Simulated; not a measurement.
# NaF6Ca, LDA: a self-consistent calculation at fixed positions

Program: an electronic-structure code (development build), plane waves with its own PAW datasets. The cell is a known structure type with other elements put in, at an estimated volume. It was generated, and needn't be a real material.

## Input

Lengths are in Å, energies in eV and positions fractional. Keys for the starting density, mixing and convergence are left out.

```yaml
crystal:
  lattice:
    - [5.383726, 0.0, 0.0]
    - [-2.691863, 4.66245, 0.0]
    - [-2.691863, 1.55415, 5.061801]
  atoms:
    - { symbol: Na, position: [0.0, 0.0, 0.0] }
    - { symbol: F, position: [0.245, 0.095, 0.79] }
    - { symbol: F, position: [0.905, 0.36, 0.79] }
    - { symbol: F, position: [0.64, 0.755, 0.79] }
    - { symbol: F, position: [0.755, 0.905, 0.21] }
    - { symbol: F, position: [0.095, 0.64, 0.21] }
    - { symbol: F, position: [0.36, 0.245, 0.21] }
    - { symbol: Ca, position: [0.5, 0.5, 0.5] }
kpoints:
  mp_grid: { grid: [4, 4, 4], shift: [0.0, 0.0, 0.0] }
magnetization:
  spin_polarized: false
scf:
  occupations: { method: cold, width: 0.1195 }
  lower_state_search: "off"
hamiltonian:
  pseudopotentials: { kind: paw }
  xc: lda
basis:
  ecutwfc: 420
```

## Result

- Free energy: -7996.6473 eV per cell, -999.5809 eV per atom (its zero depends on the PAW datasets)
- Energy extrapolated to zero smearing: -7996.6386 eV per cell
- Valence electrons: 61
- k-points at the start of the run: 14
- Spin: not polarised

Electrons near each atom are the smooth valence density's integral over a sphere (radii in Å: Na 1.40, F 0.96, Ca 1.40). The spheres may overlap, only waves up to 11 Å⁻¹ are summed, and the values aren't ionic charges.

| Atom | Electrons |
|---|---|
| Na 1 | 9.84 |
| F 2 | 6.49 |
| F 3 | 6.49 |
| F 4 | 6.49 |
| F 5 | 6.49 |
| F 6 | 6.49 |
| F 7 | 6.49 |
| Ca 8 | 8.48 |

Long-wave Fourier components of the smooth valence density, as its integral over the cell times exp(-iG·r), in electrons:

| h k l | d, Å | Re | Im |
|---|---|---|---|
| 0 0 1 | 5.062 | 9.90 | 0.00 |
| 1 0 0 | 4.457 | 3.18 | 0.00 |
| 1 -1 -1 | 4.457 | 3.18 | 0.00 |
| 0 1 0 | 4.457 | 3.18 | 0.00 |
| 1 0 -1 | 3.973 | 18.7 | 0.00 |
| 1 -1 0 | 3.973 | 18.7 | 0.00 |
| 0 1 1 | 3.973 | 18.7 | 0.00 |
| 1 0 1 | 2.944 | 9.34 | 0.00 |
| 1 -1 -2 | 2.944 | 9.34 | 0.00 |
| 0 1 -1 | 2.944 | 9.34 | 0.00 |
| 2 -1 -1 | 2.692 | -2.80 | 0.00 |
| 1 1 0 | 2.692 | -2.80 | 0.00 |
| 1 -2 -1 | 2.692 | -2.80 | 0.00 |
| 0 1 2 | 2.545 | 1.05 | 0.00 |

This state isn't known to be the ground state.
